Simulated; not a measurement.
# Cl8O8Cs8, a composed functional: a self-consistent calculation at fixed positions

Program: an electronic-structure code (development build), plane waves with its own PAW datasets. The cell is disordered. It was generated, and needn't be a real material.

## Input

Lengths are in Å, energies in eV and positions fractional. Keys for the starting density, mixing and convergence are left out.

```yaml
crystal:
  lattice:
    - [7.335185, 0.316799, -0.240623]
    - [1.769616, 9.39732, -0.730174]
    - [-1.312033, 0.800056, 9.015929]
  atoms:
    - { symbol: Cl, position: [0.410996, 0.496667, 0.803813] }
    - { symbol: Cl, position: [0.714089, 0.760615, 0.406844] }
    - { symbol: Cl, position: [0.865577, 0.346265, 0.279116] }
    - { symbol: Cl, position: [0.949185, 0.51751, 0.900338] }
    - { symbol: Cl, position: [0.111724, 0.673883, 0.834989] }
    - { symbol: Cl, position: [0.82471, 0.600451, 0.223983] }
    - { symbol: Cl, position: [0.760314, 0.310679, 0.550141] }
    - { symbol: Cl, position: [0.304097, 0.177647, 0.134976] }
    - { symbol: O, position: [0.727371, 0.844441, 0.139032] }
    - { symbol: O, position: [0.031496, 0.684206, 0.080819] }
    - { symbol: O, position: [0.365907, 0.304519, 0.730029] }
    - { symbol: O, position: [0.777125, 0.904517, 0.565007] }
    - { symbol: O, position: [0.157206, 0.494918, 0.085972] }
    - { symbol: O, position: [0.552578, 0.464757, 0.031921] }
    - { symbol: O, position: [0.194972, 0.740389, 0.447911] }
    - { symbol: O, position: [0.772793, 0.398358, 0.958523] }
    - { symbol: Cs, position: [0.956761, 0.017871, 0.346414] }
    - { symbol: Cs, position: [0.046058, 0.508913, 0.54237] }
    - { symbol: Cs, position: [0.467686, 0.518446, 0.329179] }
    - { symbol: Cs, position: [0.06535, 0.195685, 0.819144] }
    - { symbol: Cs, position: [0.447076, 0.136924, 0.473764] }
    - { symbol: Cs, position: [0.623886, 0.097555, 0.943339] }
    - { symbol: Cs, position: [0.500375, 0.770681, 0.686087] }
    - { symbol: Cs, position: [0.30818, 0.855513, 0.068778] }
kpoints:
  mp_grid: { grid: [3, 2, 2], shift: [0.5, 0.0, 0.5] }
magnetization:
  spin_polarized: false
scf:
  occupations: { method: fermi_dirac }
  lower_state_search: "off"
hamiltonian:
  pseudopotentials: { kind: paw }
  xc:
    exchange: { pbe: { weight: 1.0, kappa: 0.611, mu: 0.1188 } }
    correlation: lda
basis:
  ecutwfc: 420
```

## Result

- Free energy: -58167.5930 eV per cell, -2423.6497 eV per atom (its zero depends on the PAW datasets)
- Energy extrapolated to zero smearing: -58167.2478 eV per cell
- Valence electrons: 176
- k-points at the start of the run: 6
- Spin: not polarised

Electrons near each atom are the smooth valence density's integral over a sphere (radii in Å: Cl 1.28, O 0.95, Cs 1.40). The spheres may overlap, only waves up to 11 Å⁻¹ are summed, and the values aren't ionic charges.

| Atom | Electrons |
|---|---|
| Cl 1 | 6.07 |
| Cl 2 | 6.16 |
| Cl 3 | 6.18 |
| Cl 4 | 6.15 |
| Cl 5 | 6.23 |
| Cl 6 | 6.05 |
| Cl 7 | 6.29 |
| Cl 8 | 6.26 |
| O 9 | 5.33 |
| O 10 | 5.28 |
| O 11 | 5.42 |
| O 12 | 5.39 |
| O 13 | 5.29 |
| O 14 | 5.27 |
| O 15 | 5.37 |
| O 16 | 5.31 |
| Cs 17 | 6.71 |
| Cs 18 | 6.78 |
| Cs 19 | 6.75 |
| Cs 20 | 6.74 |
| Cs 21 | 6.73 |
| Cs 22 | 6.71 |
| Cs 23 | 6.71 |
| Cs 24 | 6.72 |

Long-wave Fourier components of the smooth valence density, as its integral over the cell times exp(-iG·r), in electrons:

| h k l | d, Å | Re | Im |
|---|---|---|---|
| 0 1 0 | 9.333 | -24.9 | 4.85 |
| 0 0 1 | 9.007 | 7.86 | -6.55 |
| 1 0 0 | 7.043 | 3.53 | 6.17 |
| 0 1 1 | 6.562 | -2.09 | -6.68 |
| 0 1 -1 | 6.403 | -21.4 | 1.09 |
| 1 1 0 | 6.369 | -8.83 | 9.63 |
| 1 0 -1 | 6.082 | -8.33 | -2.20 |
| 1 1 -1 | 5.580 | 2.81 | -3.09 |
| 1 0 1 | 5.135 | 12.3 | -13.6 |
| 1 -1 0 | 5.088 | -8.66 | -3.62 |
| 1 1 1 | 4.889 | -8.27 | 0.16 |
| 1 -1 -1 | 4.718 | 2.52 | -3.84 |
| 0 2 0 | 4.666 | -1.40 | 1.47 |
| 0 0 2 | 4.504 | 12.8 | 1.09 |

This state isn't known to be the ground state.
